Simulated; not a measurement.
# O6Tl6F2C2, PBE: a self-consistent calculation at fixed positions

Program: an electronic-structure code (development build), plane waves with its own PAW datasets. The cell is strained, with displaced atoms. It was generated, and needn't be a real material.

## Input

Lengths are in Å, energies in eV and positions fractional. Keys for the starting density, mixing and convergence are left out.

```yaml
crystal:
  lattice:
    - [3.923834, 6.59225, 0.007405]
    - [-3.770205, 6.56409, -0.007342]
    - [0.011918, -6.6e-05, 6.232629]
  atoms:
    - { symbol: O, position: [0.682639, 0.506244, 0.243657] }
    - { symbol: O, position: [0.321705, 0.502758, 0.751069] }
    - { symbol: O, position: [0.809788, 0.181074, 0.249306] }
    - { symbol: O, position: [0.189044, 0.825558, 0.750678] }
    - { symbol: O, position: [0.014698, 0.303896, 0.25677] }
    - { symbol: O, position: [0.98289, 0.695489, 0.750785] }
    - { symbol: Tl, position: [0.255979, 0.905986, 0.250672] }
    - { symbol: Tl, position: [0.748993, 0.092312, 0.743346] }
    - { symbol: Tl, position: [0.842981, 0.749377, 0.250798] }
    - { symbol: Tl, position: [0.161505, 0.251948, 0.741008] }
    - { symbol: F, position: [0.498436, 0.997311, 0.995365] }
    - { symbol: F, position: [0.496913, 0.001786, 0.49984] }
    - { symbol: C, position: [0.832968, 0.32667, 0.245383] }
    - { symbol: C, position: [0.169532, 0.676256, 0.746754] }
    - { symbol: Tl, position: [0.41038, 0.340099, 0.246526] }
    - { symbol: Tl, position: [0.593719, 0.660793, 0.742583] }
kpoints:
  mp_grid: { grid: [3, 3, 3], shift: [0.5, 0.5, 0.0] }
magnetization:
  spin_polarized: false
scf:
  occupations: { method: fermi_dirac }
  lower_state_search: "off"
hamiltonian:
  pseudopotentials: { kind: paw }
  xc: pbe
basis:
  ecutwfc: 420
```

## Result

- Free energy: -74187.7094 eV per cell, -4636.7318 eV per atom (its zero depends on the PAW datasets)
- Energy extrapolated to zero smearing: -74187.7093 eV per cell
- Valence electrons: 136
- k-points at the start of the run: 14
- Spin: not polarised

Electrons near each atom are the smooth valence density's integral over a sphere (radii in Å: O 0.95, Tl 1.40, F 0.96, C 1.06). The spheres may overlap, only waves up to 11 Å⁻¹ are summed, and the values aren't ionic charges.

| Atom | Electrons |
|---|---|
| O 1 | 5.92 |
| O 2 | 5.95 |
| O 3 | 6.06 |
| O 4 | 6.04 |
| O 5 | 5.86 |
| O 6 | 5.80 |
| Tl 7 | 11.11 |
| Tl 8 | 11.11 |
| Tl 9 | 11.11 |
| Tl 10 | 11.11 |
| F 11 | 6.62 |
| F 12 | 6.63 |
| C 13 | 6.27 |
| C 14 | 6.15 |
| Tl 15 | 11.11 |
| Tl 16 | 11.11 |

Long-wave Fourier components of the smooth valence density, as its integral over the cell times exp(-iG·r), in electrons:

| h k l | d, Å | Re | Im |
|---|---|---|---|
| 1 0 0 | 6.686 | -6.48 | 0.03 |
| 0 1 0 | 6.597 | 6.59 | 0.42 |
| 1 1 0 | 6.578 | -5.74 | -0.53 |
| 0 0 1 | 6.233 | -1.31 | 0.17 |
| 1 0 1 | 4.566 | 9.79 | -0.05 |
| 1 0 -1 | 4.551 | -10.6 | 0.18 |
| 0 1 -1 | 4.538 | 10.8 | 0.03 |
| 1 1 -1 | 4.524 | 10.8 | 0.55 |
| 1 1 1 | 4.524 | -9.83 | 0.32 |
| 0 1 1 | 4.523 | -11.6 | 0.86 |
| 1 -1 0 | 3.847 | -1.90 | -0.37 |
| 2 1 0 | 3.835 | 0.91 | 0.39 |
| 1 2 0 | 3.785 | -2.26 | -0.23 |
| 2 0 0 | 3.343 | -9.74 | 1.12 |

This state isn't known to be the ground state.
